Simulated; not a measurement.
# Zr4O4S4, PBE: a self-consistent calculation at fixed positions

Program: an electronic-structure code (development build), plane waves with its own PAW datasets. The cell is strained, with displaced atoms. It was generated, and needn't be a real material.

## Input

Lengths are in Å, energies in eV and positions fractional. Keys for the starting density, mixing and convergence are left out.

```yaml
crystal:
  lattice:
    - [5.769448, 0.103649, 0.140727]
    - [0.103649, 5.919991, -0.021738]
    - [0.140727, -0.021738, 5.597589]
  atoms:
    - { symbol: Zr, position: [0.301715, 0.325272, 0.310733] }
    - { symbol: Zr, position: [0.191426, 0.678988, 0.793643] }
    - { symbol: Zr, position: [0.824037, 0.19217, 0.703877] }
    - { symbol: Zr, position: [0.692164, 0.798907, 0.196512] }
    - { symbol: O, position: [0.927662, 0.93749, 0.914397] }
    - { symbol: O, position: [0.566324, 0.066221, 0.420453] }
    - { symbol: O, position: [0.433841, 0.560087, 0.077727] }
    - { symbol: O, position: [0.066266, 0.441853, 0.55211] }
    - { symbol: S, position: [0.569166, 0.548033, 0.561242] }
    - { symbol: S, position: [0.941713, 0.435907, 0.063961] }
    - { symbol: S, position: [0.061062, 0.936846, 0.439805] }
    - { symbol: S, position: [0.439219, 0.068763, 0.934215] }
kpoints:
  mp_grid: { grid: [3, 3, 3], shift: [0.0, 0.5, 0.5] }
magnetization:
  spin_polarized: false
scf:
  occupations: { method: gaussian, width: 0.0129 }
  lower_state_search: "off"
hamiltonian:
  pseudopotentials: { kind: paw }
  xc: pbe
basis:
  ecutwfc: 420
```

## Result

- Free energy: -22631.7329 eV per cell, -1885.9777 eV per atom (its zero depends on the PAW datasets)
- Energy extrapolated to zero smearing: -22631.7329 eV per cell
- Valence electrons: 96
- k-points at the start of the run: 14
- Spin: not polarised

Electrons near each atom are the smooth valence density's integral over a sphere (radii in Å: Zr 1.40, O 0.95, S 1.32). The spheres may overlap, only waves up to 11 Å⁻¹ are summed, and the values aren't ionic charges.

| Atom | Electrons |
|---|---|
| Zr 1 | 10.29 |
| Zr 2 | 10.02 |
| Zr 3 | 10.14 |
| Zr 4 | 10.02 |
| O 5 | 5.73 |
| O 6 | 5.66 |
| O 7 | 5.70 |
| O 8 | 5.78 |
| S 9 | 5.55 |
| S 10 | 5.55 |
| S 11 | 5.52 |
| S 12 | 5.45 |

Long-wave Fourier components of the smooth valence density, as the integral over the cell of the density times exp(-iG·r), in electrons:

| h k l | d, Å | Re | Im |
|---|---|---|---|
| 0 1 0 | 5.917 | -2.46 | -0.43 |
| 1 0 0 | 5.761 | 1.20 | -0.14 |
| 0 0 1 | 5.592 | -1.10 | -0.13 |
| 1 1 0 | 4.204 | -0.09 | 13.2 |
| 1 0 1 | 4.116 | -0.97 | 15.0 |
| 0 1 -1 | 4.082 | 0.29 | 8.99 |
| 1 -1 0 | 4.056 | 0.79 | 13.9 |
| 0 1 1 | 4.046 | 1.09 | 11.9 |
| 1 0 -1 | 3.917 | -0.57 | -12.3 |
| 1 1 1 | 3.410 | 2.72 | 19.6 |
| 1 -1 1 | 3.349 | 3.57 | -18.4 |
| 1 1 -1 | 3.313 | 3.25 | -20.0 |
| 1 -1 -1 | 3.221 | 3.28 | 18.1 |
| 0 2 0 | 2.958 | 4.54 | -0.28 |

This state isn't known to be the ground state.
